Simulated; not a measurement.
# C4O4, a composed functional: a self-consistent calculation at fixed positions

Program: an electronic-structure code (development build), plane waves with its own PAW datasets. The cell matches entry 1010305 of the Crystallography Open Database, at 1.000 times its volume per atom.

## Input

Lengths are in Å, energies in eV and positions fractional. Keys for the starting density, mixing and convergence are left out.

```yaml
crystal:
  lattice:
    - [5.63, 0.0, 0.0]
    - [0.0, 5.63, 0.0]
    - [0.0, 0.0, 5.63]
  atoms:
    - { symbol: C, position: [0.958, 0.958, 0.958] }
    - { symbol: C, position: [0.542, 0.042, 0.458] }
    - { symbol: C, position: [0.458, 0.542, 0.042] }
    - { symbol: C, position: [0.042, 0.458, 0.542] }
    - { symbol: O, position: [0.067, 0.067, 0.067] }
    - { symbol: O, position: [0.433, 0.933, 0.567] }
    - { symbol: O, position: [0.567, 0.433, 0.933] }
    - { symbol: O, position: [0.933, 0.567, 0.433] }
kpoints:
  mp_grid: { grid: [3, 3, 3], shift: [0.0, 0.0, 0.0] }
magnetization:
  spin_polarized: false
scf:
  occupations: { method: fermi_dirac }
  lower_state_search: "off"
hamiltonian:
  pseudopotentials: { kind: paw }
  xc: { exchange: { slater: 0.13, rpbe: 0.87 }, correlation: pbe }
basis:
  ecutwfc: 420
```

## Result

- Free energy: -3259.0592 eV per cell, -407.3824 eV per atom (its zero depends on the PAW datasets)
- Energy extrapolated to zero smearing: -3259.0592 eV per cell
- Valence electrons: 40
- k-points at the start of the run: 4
- Spin: not polarised

Electrons near each atom are the smooth valence density's integral over a sphere (radii in Å: C 1.06, O 0.95). The spheres may overlap, only waves up to 11 Å⁻¹ are summed, and the values aren't ionic charges.

| Atom | Electrons |
|---|---|
| C 1 | 5.15 |
| C 2 | 5.15 |
| C 3 | 5.15 |
| C 4 | 5.15 |
| O 5 | 6.14 |
| O 6 | 6.14 |
| O 7 | 6.14 |
| O 8 | 6.14 |

Long-wave Fourier components of the smooth valence density, as its integral over the cell times exp(-iG·r), in electrons:

| h k l | d, Å | Re | Im |
|---|---|---|---|
| 0 1 1 | 3.981 | 0.00 | -4.43 |
| 0 1 -1 | 3.981 | 0.00 | -4.43 |
| 1 0 1 | 3.981 | 0.00 | -4.43 |
| 1 0 -1 | 3.981 | 0.00 | 4.43 |
| 1 1 0 | 3.981 | 0.00 | -4.43 |
| 1 -1 0 | 3.981 | 0.00 | -4.43 |
| 1 1 1 | 3.251 | 22.2 | 0.92 |
| 1 1 -1 | 3.251 | 22.2 | -0.92 |
| 1 -1 1 | 3.251 | 22.2 | -0.92 |
| 1 -1 -1 | 3.251 | 22.2 | 0.92 |
| 0 0 2 | 2.815 | 17.9 | 0.00 |
| 0 2 0 | 2.815 | 17.9 | 0.00 |
| 2 0 0 | 2.815 | 17.9 | 0.00 |
| 0 1 2 | 2.518 | 0.00 | -6.75 |

This state isn't known to be the ground state.
